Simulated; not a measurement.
# Si2Al2La, a composed functional: a self-consistent calculation at fixed positions

Program: an electronic-structure code (development build), plane waves with its own PAW datasets. The cell is a known structure type with other elements put in, at an estimated volume. It was generated, and needn't be a real material.

## Input

Lengths are in Å, energies in eV and positions fractional. Keys for the starting density, mixing and convergence are left out.

```yaml
crystal:
  lattice:
    - [2.09788, 3.633634, 0.0]
    - [-2.09788, 3.633634, 0.0]
    - [0.0, 0.0, 6.84777]
  atoms:
    - { symbol: Si, position: [0.3333, 0.3334, 0.27192] }
    - { symbol: Si, position: [0.6667, 0.6666, 0.72808] }
    - { symbol: Al, position: [0.3333, 0.3334, 0.6387] }
    - { symbol: Al, position: [0.6667, 0.6666, 0.3613] }
    - { symbol: La, position: [0.0, 0.0, 0.0] }
kpoints:
  mp_grid: { grid: [3, 3, 2], shift: [0, 0, 0] }
magnetization:
  spin_polarized: false
scf:
  occupations: { method: fermi_dirac }
hamiltonian:
  pseudopotentials: { kind: paw }
  xc: { exchange: pbesol, correlation: pbesol, exx: { coeff: 0.092 } }
basis:
  ecutwfc: 420
```

## Result

The hybrid ran on the mesh above. Its free energy and density were then corrected to a 5×5×3 mesh, by adding the change that a PBEsol run showed between the two meshes.

- Free energy: -8472.5933 eV per cell, -1694.5187 eV per atom (its zero depends on the PAW datasets)
- Valence electrons: 25
- k-points at the start of the run: 8
- Spin: not polarised

Electrons near each atom are the smooth valence density's integral over a sphere (radii in Å: Si 1.40, Al 1.40, La 1.40). The spheres may overlap, only waves up to 11 Å⁻¹ are summed, and the values aren't ionic charges.

| Atom | Electrons |
|---|---|
| Si 1 | 3.55 |
| Si 2 | 3.55 |
| Al 3 | 2.21 |
| Al 4 | 2.21 |
| La 5 | 8.25 |

Long-wave Fourier components of the smooth valence density, as its integral over the cell times exp(-iG·r), in electrons:

| h k l | d, Å | Re | Im |
|---|---|---|---|
| 0 0 1 | 6.848 | 5.08 | 0.00 |
| 0 1 0 | 3.634 | 2.62 | 0.00 |
| 1 1 0 | 3.634 | 2.62 | 0.00 |
| 1 0 0 | 3.634 | 2.62 | 0.00 |
| 0 0 2 | 3.424 | 1.61 | 0.00 |
| 0 1 1 | 3.210 | 3.56 | 0.00 |
| 0 1 -1 | 3.210 | 6.47 | 0.00 |
| 1 1 1 | 3.210 | 6.47 | 0.00 |
| 1 1 -1 | 3.210 | 3.56 | 0.00 |
| 1 0 1 | 3.210 | 3.56 | 0.00 |
| 1 0 -1 | 3.210 | 6.47 | 0.00 |
| 0 1 2 | 2.492 | 3.33 | 0.00 |
| 0 1 -2 | 2.492 | 3.19 | 0.00 |
| 1 1 2 | 2.492 | 3.19 | 0.00 |

This state isn't known to be the ground state.
